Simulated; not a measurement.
# HfLi2F5, a composed functional: a self-consistent calculation at fixed positions

Program: an electronic-structure code (development build), plane waves with its own PAW datasets. The cell is a crystal's, with a point defect. It was generated, and needn't be a real material.

## Input

Lengths are in Å, energies in eV and positions fractional. Keys for the starting density, mixing and convergence are left out.

```yaml
crystal:
  lattice:
    - [2.419599, 4.263283, -0.059659]
    - [-2.478276, 4.297161, -0.016562]
    - [-0.040239, -0.041088, 4.7263]
  atoms:
    - { symbol: Hf, position: [0.992166, 0.004263, 0.008868] }
    - { symbol: Li, position: [0.325975, 0.322705, 0.470438] }
    - { symbol: Li, position: [0.668303, 0.684294, 0.487251] }
    - { symbol: F, position: [0.025619, 0.293597, 0.256203] }
    - { symbol: F, position: [0.661689, 0.988568, 0.242144] }
    - { symbol: F, position: [0.335568, 0.675779, 0.231299] }
    - { symbol: F, position: [0.33396, 0.027436, 0.700831] }
    - { symbol: F, position: [0.013957, 0.660492, 0.753884] }
kpoints:
  mp_grid: { grid: [4, 4, 4], shift: [0.0, 0.0, 0.5] }
magnetization:
  spin_polarized: false
scf:
  occupations: { method: cold, width: 0.1715 }
  lower_state_search: "off"
hamiltonian:
  pseudopotentials: { kind: paw }
  xc: { exchange: r2scan, correlation: pbesol }
total_charge: -1
basis:
  ecutwfc: 500
```

## Result

- Free energy: -20214.4812 eV per cell, -2526.8101 eV per atom (its zero depends on the PAW datasets)
- Energy extrapolated to zero smearing: -20214.4812 eV per cell
- Valence electrons: 68
- k-points at the start of the run: 32
- Spin: not polarised

Electrons near each atom are the smooth valence density's integral over a sphere (radii in Å: Hf 1.40, Li 1.40, F 0.96). The spheres may overlap, only waves up to 11 Å⁻¹ are summed, and the values aren't ionic charges.

| Atom | Electrons |
|---|---|
| Hf 1 | 24.42 |
| Li 2 | 3.91 |
| Li 3 | 3.47 |
| F 4 | 6.87 |
| F 5 | 6.83 |
| F 6 | 6.86 |
| F 7 | 6.80 |
| F 8 | 6.81 |

Long-wave Fourier components of the smooth valence density, as its integral over the cell times exp(-iG·r), in electrons:

| h k l | d, Å | Re | Im |
|---|---|---|---|
| 0 0 1 | 4.725 | 15.8 | -7.94 |
| 1 1 0 | 4.279 | 11.3 | 0.12 |
| 0 1 0 | 4.276 | 23.2 | 3.42 |
| 1 0 0 | 4.225 | 21.1 | -5.76 |
| 1 1 -1 | 3.200 | 23.4 | 8.75 |
| 1 0 -1 | 3.188 | 16.2 | -0.28 |
| 0 1 1 | 3.181 | 13.8 | 0.57 |
| 0 1 -1 | 3.161 | 21.3 | 0.92 |
| 1 1 1 | 3.144 | 20.0 | -4.21 |
| 1 0 1 | 3.113 | 23.5 | 4.40 |
| 1 2 0 | 2.480 | 3.30 | 3.86 |
| 2 1 0 | 2.450 | 7.52 | -2.15 |
| 1 -1 0 | 2.449 | 8.10 | 6.00 |
| 0 0 2 | 2.363 | -5.24 | -4.52 |

This state isn't known to be the ground state.
